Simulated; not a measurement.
# GdAs, PBE: a self-consistent calculation at fixed positions

Program: an electronic-structure code (development build), plane waves with its own PAW datasets. The cell is strained, with displaced atoms. It was generated, and needn't be a real material.

## Input

Lengths are in Å, energies in eV and positions fractional. Keys for the starting density, mixing and convergence are left out.

```yaml
crystal:
  lattice:
    - [-0.020021, 2.860391, 2.90304]
    - [2.910875, -0.045792, 2.928811]
    - [2.91253, 2.887817, -0.047447]
  atoms:
    - { symbol: Gd, position: [0.030813, 0.976789, 0.941748] }
    - { symbol: As, position: [0.565879, 0.473779, 0.466247] }
kpoints:
  mp_grid: { grid: [5, 5, 5], shift: [0.5, 0.0, 0.5] }
magnetization:
  spin_polarized: false
scf:
  occupations: { method: fermi_dirac }
  lower_state_search: "off"
hamiltonian:
  pseudopotentials: { kind: paw }
  xc: pbe
basis:
  ecutwfc: 420
```

## Result

- Free energy: -14184.0256 eV per cell, -7092.0128 eV per atom (its zero depends on the PAW datasets)
- Energy extrapolated to zero smearing: -14183.6082 eV per cell
- Valence electrons: 33
- k-points at the start of the run: 63
- Spin: not polarised

Electrons near each atom are the smooth valence density's integral over a sphere (radii in Å: Gd 1.40, As 1.40). The spheres may overlap, only waves up to 11 Å⁻¹ are summed, and the values aren't ionic charges.

| Atom | Electrons |
|---|---|
| Gd 1 | 15.86 |
| As 2 | 14.21 |

Long-wave Fourier components of the smooth valence density, as the integral over the cell of the density times exp(-iG·r), in electrons:

| h k l | d, Å | Re | Im |
|---|---|---|---|
| 0 0 1 | 3.400 | 0.12 | 1.85 |
| 0 1 0 | 3.398 | 0.67 | -0.11 |
| 1 0 0 | 3.358 | 1.33 | 2.17 |
| 1 1 1 | 3.327 | 0.04 | 4.00 |
| 1 1 0 | 2.939 | 20.0 | -2.96 |
| 0 1 1 | 2.922 | 18.2 | 8.67 |
| 1 0 1 | 2.896 | 19.7 | -0.26 |
| 0 1 -1 | 2.089 | 14.3 | -1.89 |
| 1 0 -1 | 2.080 | 11.9 | -8.05 |
| 1 2 1 | 2.064 | 13.5 | 4.03 |
| 1 -1 0 | 2.063 | 12.7 | -6.31 |
| 1 1 2 | 2.050 | 12.5 | 5.60 |
| 2 1 1 | 2.037 | 13.3 | -2.31 |
| 1 1 -1 | 1.784 | -0.63 | 0.58 |

This state isn't known to be the ground state. Spin polarisation was switched off, and a magnetic state may lie much lower.
